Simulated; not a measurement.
# Os2S8Lu4, PBE: a self-consistent calculation at fixed positions

Program: an electronic-structure code (development build), plane waves with its own PAW datasets. The cell is a known structure type with other elements put in, then strained and with its atoms displaced. It was generated, and needn't be a real material.

## Input

Lengths are in Å, energies in eV and positions fractional. Keys for the starting density, mixing and convergence are left out.

```yaml
crystal:
  lattice:
    - [0.173204, 5.355877, 5.315936]
    - [5.427428, -0.037255, 5.526395]
    - [5.261452, 5.40036, 0.128721]
  atoms:
    - { symbol: Os, position: [0.028106, 0.951174, 0.996504] }
    - { symbol: Os, position: [0.266039, 0.244461, 0.244362] }
    - { symbol: S, position: [0.367963, 0.367617, 0.407382] }
    - { symbol: S, position: [0.383097, 0.867504, 0.8633] }
    - { symbol: S, position: [0.381384, 0.355139, 0.863646] }
    - { symbol: S, position: [0.852818, 0.39707, 0.839689] }
    - { symbol: S, position: [0.92833, 0.350772, 0.350588] }
    - { symbol: S, position: [0.875272, 0.857901, 0.884246] }
    - { symbol: S, position: [0.387535, 0.873586, 0.347973] }
    - { symbol: S, position: [0.871246, 0.851254, 0.386077] }
    - { symbol: Lu, position: [0.601123, 0.624533, 0.629566] }
    - { symbol: Lu, position: [0.118085, 0.662616, 0.610646] }
    - { symbol: Lu, position: [0.632806, 0.629298, 0.115913] }
    - { symbol: Lu, position: [0.59854, 0.130658, 0.647969] }
kpoints:
  mp_grid: { grid: [3, 3, 3], shift: [0.5, 0.5, 0.5] }
magnetization:
  spin_polarized: false
scf:
  occupations: { method: fermi_dirac }
  lower_state_search: "off"
hamiltonian:
  pseudopotentials: { kind: paw }
  xc: pbe
basis:
  ecutwfc: 420
```

## Result

- Free energy: -88927.0396 eV per cell, -6351.9314 eV per atom (its zero depends on the PAW datasets)
- Energy extrapolated to zero smearing: -88926.8715 eV per cell
- Valence electrons: 180
- k-points at the start of the run: 14
- Spin: not polarised

Electrons near each atom are the smooth valence density's integral over a sphere (radii in Å: Os 1.40, S 1.32, Lu 1.40). The spheres may overlap, only waves up to 11 Å⁻¹ are summed, and the values aren't ionic charges.

| Atom | Electrons |
|---|---|
| Os 1 | 14.93 |
| Os 2 | 15.13 |
| S 3 | 5.47 |
| S 4 | 5.78 |
| S 5 | 5.66 |
| S 6 | 5.36 |
| S 7 | 5.75 |
| S 8 | 5.69 |
| S 9 | 5.60 |
| S 10 | 5.49 |
| Lu 11 | 23.04 |
| Lu 12 | 23.04 |
| Lu 13 | 22.99 |
| Lu 14 | 23.10 |

Long-wave Fourier components of the smooth valence density, as its integral over the cell times exp(-iG·r), in electrons:

| h k l | d, Å | Re | Im |
|---|---|---|---|
| 0 1 0 | 6.321 | -14.6 | 25.7 |
| 1 1 1 | 6.264 | -21.7 | -11.7 |
| 0 0 1 | 6.060 | -15.7 | 21.1 |
| 1 0 0 | 5.994 | -22.4 | 11.2 |
| 1 0 1 | 5.396 | -1.99 | -1.47 |
| 1 1 0 | 5.348 | -0.42 | 2.26 |
| 0 1 1 | 5.250 | -0.09 | 2.99 |
| 1 2 1 | 3.872 | 19.7 | -2.08 |
| 0 1 -1 | 3.828 | 20.9 | -0.63 |
| 2 1 1 | 3.770 | 22.3 | -0.52 |
| 1 1 2 | 3.767 | 21.3 | -0.14 |
| 1 -1 0 | 3.759 | 21.9 | -13.5 |
| 1 0 -1 | 3.632 | 20.3 | 10.6 |
| 1 2 0 | 3.294 | 28.5 | 47.4 |

This state isn't known to be the ground state.
